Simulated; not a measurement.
# O8Fe4H4, PBE: a self-consistent calculation at fixed positions

Program: an electronic-structure code (development build), plane waves with its own PAW datasets. The cell matches entry 1011087 of the Crystallography Open Database, at 1.035 times its volume per atom.

## Input

Lengths are in Å, energies in eV and positions fractional. Keys for the starting density, mixing and convergence are left out.

```yaml
crystal:
  lattice:
    - [4.69299881, 0.0, 0.0]
    - [0.0, 10.11422158, 0.0]
    - [0.0, 0.0, 3.06460914]
  atoms:
    - { symbol: O, position: [0.25, 0.2917, 0.25] }
    - { symbol: O, position: [0.75, 0.7083, 0.75] }
    - { symbol: O, position: [0.75, 0.2083, 0.75] }
    - { symbol: O, position: [0.25, 0.7917, 0.25] }
    - { symbol: O, position: [0.75, 0.4583, 0.25] }
    - { symbol: O, position: [0.25, 0.5417, 0.75] }
    - { symbol: O, position: [0.25, 0.0417, 0.75] }
    - { symbol: O, position: [0.75, 0.9583, 0.25] }
    - { symbol: Fe, position: [0.53, 0.65, 0.25], spin: 4.0 }
    - { symbol: Fe, position: [0.47, 0.35, 0.75], spin: -4.0 }
    - { symbol: Fe, position: [0.03, 0.85, 0.75], spin: 4.0 }
    - { symbol: Fe, position: [0.97, 0.15, 0.25], spin: -4.0 }
    - { symbol: H, position: [0.0, 0.0, 0.0] }
    - { symbol: H, position: [0.0, 0.0, 0.5] }
    - { symbol: H, position: [0.5, 0.5, 0.0] }
    - { symbol: H, position: [0.5, 0.5, 0.5] }
kpoints:
  mp_grid: { grid: [4, 2, 6], shift: [0.0, 0.0, 0.0] }
magnetization:
  spin_polarized: true
scf:
  occupations: { method: fermi_dirac }
hamiltonian:
  pseudopotentials: { kind: paw }
  xc: pbe
basis:
  ecutwfc: 420
```

## Result

- Free energy: -22511.6109 eV per cell, -1406.9757 eV per atom (its zero depends on the PAW datasets)
- Energy extrapolated to zero smearing: -22511.5796 eV per cell
- Valence electrons: 116
- k-points at the start of the run: 28 (the crystal's symmetry wasn't imposed)
- Spin: collinear
- Total spin moment of the cell: about 0.0 μB

Electrons near each atom are the smooth valence density's integral over a sphere (radii in Å: O 0.95, Fe 1.40, H 0.66). The spheres may overlap, only waves up to 11 Å⁻¹ are summed, and the values aren't ionic charges. The spin moments are the program's own, from other spheres that don't overlap.

| Atom | Electrons | Spin moment, μB |
|---|---|---|
| O 1 | 5.64 | -0.11 |
| O 2 | 5.64 | 0.11 |
| O 3 | 5.64 | 0.11 |
| O 4 | 5.64 | -0.11 |
| O 5 | 5.49 | -0.05 |
| O 6 | 5.49 | 0.05 |
| O 7 | 5.49 | 0.05 |
| O 8 | 5.49 | -0.05 |
| Fe 9 | 15.98 | 3.01 |
| Fe 10 | 15.98 | -3.01 |
| Fe 11 | 15.98 | -3.01 |
| Fe 12 | 15.98 | 3.01 |
| H 13 | 0.70 | 0.00 |
| H 14 | 0.70 | 0.00 |
| H 15 | 0.70 | 0.00 |
| H 16 | 0.70 | 0.00 |

Long-wave Fourier components of the smooth valence density, as its integral over the cell times exp(-iG·r), in electrons:

| h k l | d, Å | Re | Im |
|---|---|---|---|
| 0 2 0 | 5.057 | -13.9 | 0.00 |
| 1 1 0 | 4.257 | 32.9 | 0.00 |
| 1 -1 0 | 4.257 | 32.9 | 0.00 |
| 1 2 0 | 3.440 | 8.68 | 0.00 |
| 1 -2 0 | 3.440 | -8.68 | 0.00 |
| 1 3 0 | 2.738 | -37.7 | 0.00 |
| 1 -3 0 | 2.738 | -37.7 | 0.00 |
| 0 2 1 | 2.621 | -23.4 | 0.00 |
| 0 2 -1 | 2.621 | 23.4 | 0.00 |
| 1 0 1 | 2.566 | 7.40 | 0.00 |
| 1 0 -1 | 2.566 | -7.40 | 0.00 |
| 0 4 0 | 2.529 | -15.4 | 0.00 |
| 1 1 1 | 2.487 | -31.8 | 0.00 |
| 1 1 -1 | 2.487 | 31.8 | 0.00 |

This state isn't known to be the ground state.
